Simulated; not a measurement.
# WSr2O6Co, r2SCAN: a self-consistent calculation at fixed positions

Program: an electronic-structure code (development build), plane waves with its own PAW datasets. The cell is strained, with displaced atoms. It was generated, and needn't be a real material.

## Input

Lengths are in Å, energies in eV and positions fractional. Keys for the starting density, mixing and convergence are left out.

```yaml
crystal:
  lattice:
    - [-0.033048, 3.999595, 4.00613]
    - [3.96182, -0.014369, 3.987451]
    - [3.950049, 3.969146, -0.002598]
  atoms:
    - { symbol: W, position: [0.9993, 0.00125, 0.968428], spin: 1.0 }
    - { symbol: Sr, position: [0.209126, 0.281455, 0.267713] }
    - { symbol: Sr, position: [0.748241, 0.769702, 0.743454] }
    - { symbol: O, position: [0.790679, 0.22634, 0.216381] }
    - { symbol: O, position: [0.267004, 0.711825, 0.241745] }
    - { symbol: O, position: [0.2302, 0.734021, 0.747569] }
    - { symbol: O, position: [0.753646, 0.283821, 0.750495] }
    - { symbol: O, position: [0.2544, 0.24708, 0.758377] }
    - { symbol: O, position: [0.768408, 0.750431, 0.263921] }
    - { symbol: Co, position: [0.516045, 0.494034, 0.489613], spin: 3.0 }
kpoints:
  mp_grid: { grid: [4, 4, 4], shift: [0.0, 0.5, 0.5] }
magnetization:
  spin_polarized: true
scf:
  occupations: { method: fermi_dirac }
hamiltonian:
  pseudopotentials: { kind: paw }
  xc: r2scan
basis:
  ecutwfc: 500
```

## Result

- Free energy: -26059.8727 eV per cell, -2605.9873 eV per atom (its zero depends on the PAW datasets)
- Energy extrapolated to zero smearing: -26059.8674 eV per cell
- Valence electrons: 87
- k-points at the start of the run: 32
- Spin: collinear
- Total spin moment of the cell: about 3.0 μB

Electrons near each atom are the smooth valence density's integral over a sphere (radii in Å: W 1.40, Sr 1.40, O 0.95, Co 1.39). The spheres may overlap, only waves up to 11 Å⁻¹ are summed, and the values aren't ionic charges. The spin moments are the program's own, from other spheres that don't overlap.

| Atom | Electrons | Spin moment, μB |
|---|---|---|
| W 1 | 13.22 | 0.01 |
| Sr 2 | 8.05 | 0.00 |
| Sr 3 | 8.01 | 0.00 |
| O 4 | 5.79 | 0.04 |
| O 5 | 5.71 | 0.08 |
| O 6 | 5.76 | 0.05 |
| O 7 | 5.81 | 0.04 |
| O 8 | 5.73 | 0.05 |
| O 9 | 5.77 | 0.04 |
| Co 10 | 16.77 | 2.54 |

Long-wave Fourier components of the smooth valence density, as the integral over the cell of the density times exp(-iG·r), in electrons:

| h k l | d, Å | Re | Im |
|---|---|---|---|
| 1 0 0 | 4.636 | -0.68 | 1.48 |
| 0 1 0 | 4.607 | -7.07 | -0.49 |
| 0 0 1 | 4.589 | -4.54 | 1.07 |
| 1 1 1 | 4.585 | -2.51 | 1.48 |
| 1 1 0 | 3.998 | 21.0 | 0.16 |
| 1 0 1 | 3.991 | 20.9 | -0.42 |
| 0 1 1 | 3.972 | 21.3 | 2.87 |
| 1 -1 0 | 2.832 | 18.6 | 2.51 |
| 2 1 1 | 2.830 | 18.4 | 4.23 |
| 1 0 -1 | 2.825 | 18.4 | -1.13 |
| 0 1 -1 | 2.819 | 18.4 | -3.28 |
| 1 2 1 | 2.810 | 17.8 | -1.74 |
| 1 1 2 | 2.800 | 18.2 | -1.66 |
| 2 1 0 | 2.418 | -3.89 | 1.66 |

This state isn't known to be the ground state.
